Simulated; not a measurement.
# CuCd2P2O8, r2SCAN: a self-consistent calculation at fixed positions

Program: an electronic-structure code (development build), plane waves with its own PAW datasets. The cell is strained, with displaced atoms. It was generated, and needn't be a real material.

## Input

Lengths are in Å, energies in eV and positions fractional. Keys for the starting density, mixing and convergence are left out.

```yaml
crystal:
  lattice:
    - [4.752436, -0.039389, 0.019442]
    - [1.854166, 5.264755, 0.087363]
    - [0.437708, 1.891512, 6.23212]
  atoms:
    - { symbol: Cu, position: [0.999903, 0.000746, 0.003321] }
    - { symbol: Cd, position: [0.29453, 0.276692, 0.307387] }
    - { symbol: Cd, position: [0.708971, 0.727803, 0.690475] }
    - { symbol: P, position: [0.381995, 0.312278, 0.789865] }
    - { symbol: P, position: [0.634589, 0.679616, 0.216165] }
    - { symbol: O, position: [0.795089, 0.397862, 0.322106] }
    - { symbol: O, position: [0.195351, 0.605754, 0.679058] }
    - { symbol: O, position: [0.31465, 0.684413, 0.167945] }
    - { symbol: O, position: [0.691335, 0.309701, 0.837075] }
    - { symbol: O, position: [0.229605, 0.224491, 0.994895] }
    - { symbol: O, position: [0.765187, 0.774808, 0.005904] }
    - { symbol: O, position: [0.375502, 0.13596, 0.652969] }
    - { symbol: O, position: [0.613298, 0.860094, 0.355407] }
kpoints:
  mp_grid: { grid: [4, 4, 3], shift: [0.5, 0.0, 0.0] }
magnetization:
  spin_polarized: false
scf:
  occupations: { method: fermi_dirac }
  lower_state_search: "off"
hamiltonian:
  pseudopotentials: { kind: paw }
  xc: r2scan
basis:
  ecutwfc: 500
```

## Result

- Free energy: -29237.8858 eV per cell, -2249.0681 eV per atom (its zero depends on the PAW datasets)
- Energy extrapolated to zero smearing: -29237.8191 eV per cell
- Valence electrons: 117
- k-points at the start of the run: 24
- Spin: not polarised

Electrons near each atom are the smooth valence density's integral over a sphere (radii in Å: Cu 1.40, Cd 1.40, P 1.39, O 0.95). The spheres may overlap, only waves up to 11 Å⁻¹ are summed, and the values aren't ionic charges.

| Atom | Electrons |
|---|---|
| Cu 1 | 19.08 |
| Cd 2 | 18.73 |
| Cd 3 | 18.76 |
| P 4 | 10.13 |
| P 5 | 10.45 |
| O 6 | 5.99 |
| O 7 | 5.90 |
| O 8 | 5.93 |
| O 9 | 5.97 |
| O 10 | 6.03 |
| O 11 | 6.04 |
| O 12 | 5.95 |
| O 13 | 5.96 |

Long-wave Fourier components of the smooth valence density, as the integral over the cell of the density times exp(-iG·r), in electrons:

| h k l | d, Å | Re | Im |
|---|---|---|---|
| 0 0 1 | 6.201 | 11.7 | -0.40 |
| 0 1 0 | 5.028 | 5.00 | 0.08 |
| 0 1 1 | 4.664 | 1.44 | -0.17 |
| 1 0 0 | 4.493 | -3.49 | 0.18 |
| 1 1 0 | 4.056 | -20.9 | 0.08 |
| 1 1 1 | 3.786 | 23.3 | -0.89 |
| 1 0 -1 | 3.702 | 37.6 | -0.50 |
| 1 0 1 | 3.578 | 2.45 | 0.28 |
| 0 1 -1 | 3.427 | 30.4 | -1.29 |
| 1 1 -1 | 3.103 | 24.2 | 0.78 |
| 0 0 2 | 3.100 | -12.4 | -0.50 |
| 0 1 2 | 3.095 | 50.0 | -0.67 |
| 1 -1 0 | 2.919 | 38.6 | 0.03 |
| 1 -1 -1 | 2.872 | 7.98 | 0.73 |

This state isn't known to be the ground state.
